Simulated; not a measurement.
# Sn2Pb4Te2S5, PBE: a self-consistent calculation at fixed positions

Program: an electronic-structure code (development build), plane waves with its own PAW datasets. The cell is a known structure type with other elements put in, at an estimated volume. It was generated, and needn't be a real material.

## Input

Lengths are in Å, energies in eV and positions fractional. Keys for the starting density, mixing and convergence are left out.

```yaml
crystal:
  lattice:
    - [2.09295, 3.625088, 0.0]
    - [-2.09295, 3.625088, 0.0]
    - [0.0, -2.416726, 23.489401]
  atoms:
    - { symbol: Sn, position: [0.54632, 0.54632, 0.63896] }
    - { symbol: Sn, position: [0.45368, 0.45368, 0.36104] }
    - { symbol: Pb, position: [0.92812, 0.92812, 0.78436] }
    - { symbol: Pb, position: [0.07188, 0.07188, 0.21564] }
    - { symbol: Pb, position: [0.3094, 0.3094, 0.9282] }
    - { symbol: Pb, position: [0.6906, 0.6906, 0.0718] }
    - { symbol: Te, position: [0.85456, 0.85456, 0.56368] }
    - { symbol: Te, position: [0.14544, 0.14544, 0.43632] }
    - { symbol: S, position: [0.23765, 0.23765, 0.71295] }
    - { symbol: S, position: [0.76235, 0.76235, 0.28705] }
    - { symbol: S, position: [0.61879, 0.61879, 0.85637] }
    - { symbol: S, position: [0.38121, 0.38121, 0.14363] }
    - { symbol: S, position: [0.0, 0.0, 0.0] }
kpoints:
  mp_grid: { grid: [5, 5, 1], shift: [0.5, 0.5, 0.5] }
magnetization:
  spin_polarized: false
scf:
  occupations: { method: fermi_dirac }
  lower_state_search: "off"
hamiltonian:
  pseudopotentials: { kind: paw }
  xc: pbe
basis:
  ecutwfc: 420
```

## Result

- Free energy: -78149.4879 eV per cell, -6011.4991 eV per atom (its zero depends on the PAW datasets)
- Energy extrapolated to zero smearing: -78149.4030 eV per cell
- Valence electrons: 146
- k-points at the start of the run: 9
- Spin: not polarised

Electrons near each atom are the smooth valence density's integral over a sphere (radii in Å: Sn 1.40, Pb 1.40, Te 1.40, S 1.32). The spheres may overlap, only waves up to 11 Å⁻¹ are summed, and the values aren't ionic charges.

| Atom | Electrons |
|---|---|
| Sn 1 | 12.05 |
| Sn 2 | 12.05 |
| Pb 3 | 11.87 |
| Pb 4 | 11.87 |
| Pb 5 | 11.87 |
| Pb 6 | 11.87 |
| Te 7 | 14.03 |
| Te 8 | 14.03 |
| S 9 | 5.21 |
| S 10 | 5.21 |
| S 11 | 5.26 |
| S 12 | 5.26 |
| S 13 | 5.26 |

Long-wave Fourier components of the smooth valence density, as its integral over the cell times exp(-iG·r), in electrons:

| h k l | d, Å | Re | Im |
|---|---|---|---|
| 0 0 1 | 23.489 | -5.64 | 0.00 |
| 0 0 2 | 11.745 | 1.95 | 0.00 |
| 0 0 3 | 7.830 | 4.18 | 0.00 |
| 0 0 4 | 5.872 | -11.3 | 0.00 |
| 0 0 5 | 4.698 | 17.7 | 0.00 |
| 0 0 6 | 3.915 | -21.7 | 0.00 |
| 1 0 0 | 3.620 | 3.70 | 0.00 |
| 0 1 0 | 3.620 | 3.70 | 0.00 |
| 1 1 -1 | 3.620 | 3.70 | 0.00 |
| 1 0 -1 | 3.606 | 5.25 | 0.00 |
| 0 1 -1 | 3.606 | 5.25 | 0.00 |
| 1 1 0 | 3.606 | 5.25 | 0.00 |
| 1 0 1 | 3.551 | -10.9 | 0.00 |
| 0 1 1 | 3.551 | -10.9 | 0.00 |

This state isn't known to be the ground state.
